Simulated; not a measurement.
# W2, a composed functional: a self-consistent calculation at fixed positions

Program: an electronic-structure code (development build), plane waves with its own PAW datasets. The cell is strained, with displaced atoms. It was generated, and needn't be a real material.

## Input

Lengths are in Å, energies in eV and positions fractional. Keys for the starting density, mixing and convergence are left out.

```yaml
crystal:
  lattice:
    - [-3.145248, -0.125773, 3.102417]
    - [1.550762, -1.659722, 1.592233]
    - [1.63492, 1.702264, 1.550618]
  atoms:
    - { symbol: W, position: [0.999049, 0.974622, 0.054718], spin: 1.0 }
    - { symbol: W, position: [0.506958, 0.514486, 0.503314], spin: 1.0 }
kpoints:
  mp_grid: { grid: [2, 4, 4], shift: [0, 0, 0] }
magnetization:
  spin_polarized: true
scf:
  occupations: { method: fermi_dirac }
hamiltonian:
  pseudopotentials: { kind: paw }
  xc:
    exchange: pbe
    correlation: pbe
    exx: { coeff: 0.251, omega: 0.156 }
basis:
  ecutwfc: 420
```

## Result

The hybrid ran on the mesh above. Its free energy and density were then corrected to a 4×7×7 mesh, by adding the change that a PBE run showed between the two meshes.

- Free energy: -20771.2411 eV per cell, -10385.6205 eV per atom (its zero depends on the PAW datasets)
- Valence electrons: 28
- k-points at the start of the run: 20
- Spin: collinear, with every site's spin moment under 0.01 μB

Electrons near each atom are the smooth valence density's integral over a sphere (radii in Å: W 1.40). The spheres may overlap, only waves up to 11 Å⁻¹ are summed, and the values aren't ionic charges.

| Atom | Electrons |
|---|---|
| W 1 | 12.54 |
| W 2 | 12.54 |

Long-wave Fourier components of the smooth valence density, as its integral over the cell times exp(-iG·r), in electrons:

| h k l | d, Å | Re | Im |
|---|---|---|---|
| 1 0 0 | 4.413 | 0.01 | 0.51 |
| 0 0 1 | 2.709 | -0.38 | -2.08 |
| 0 1 0 | 2.663 | -0.06 | 1.62 |
| 1 0 -1 | 2.364 | 10.1 | 1.67 |
| 1 1 0 | 2.317 | 9.96 | 0.15 |
| 1 0 1 | 2.257 | 9.32 | -1.90 |
| 1 -1 0 | 2.245 | 9.43 | -0.50 |
| 0 1 1 | 2.237 | 9.36 | -1.40 |
| 2 0 0 | 2.206 | 9.19 | -0.35 |
| 1 -1 -1 | 2.006 | -0.06 | 0.47 |
| 1 1 1 | 1.985 | -0.01 | -0.08 |
| 2 0 -1 | 1.756 | -0.17 | 1.14 |
| 2 1 0 | 1.730 | 0.00 | 0.91 |
| 0 1 -1 | 1.679 | 4.72 | 1.04 |

This state isn't known to be the ground state.
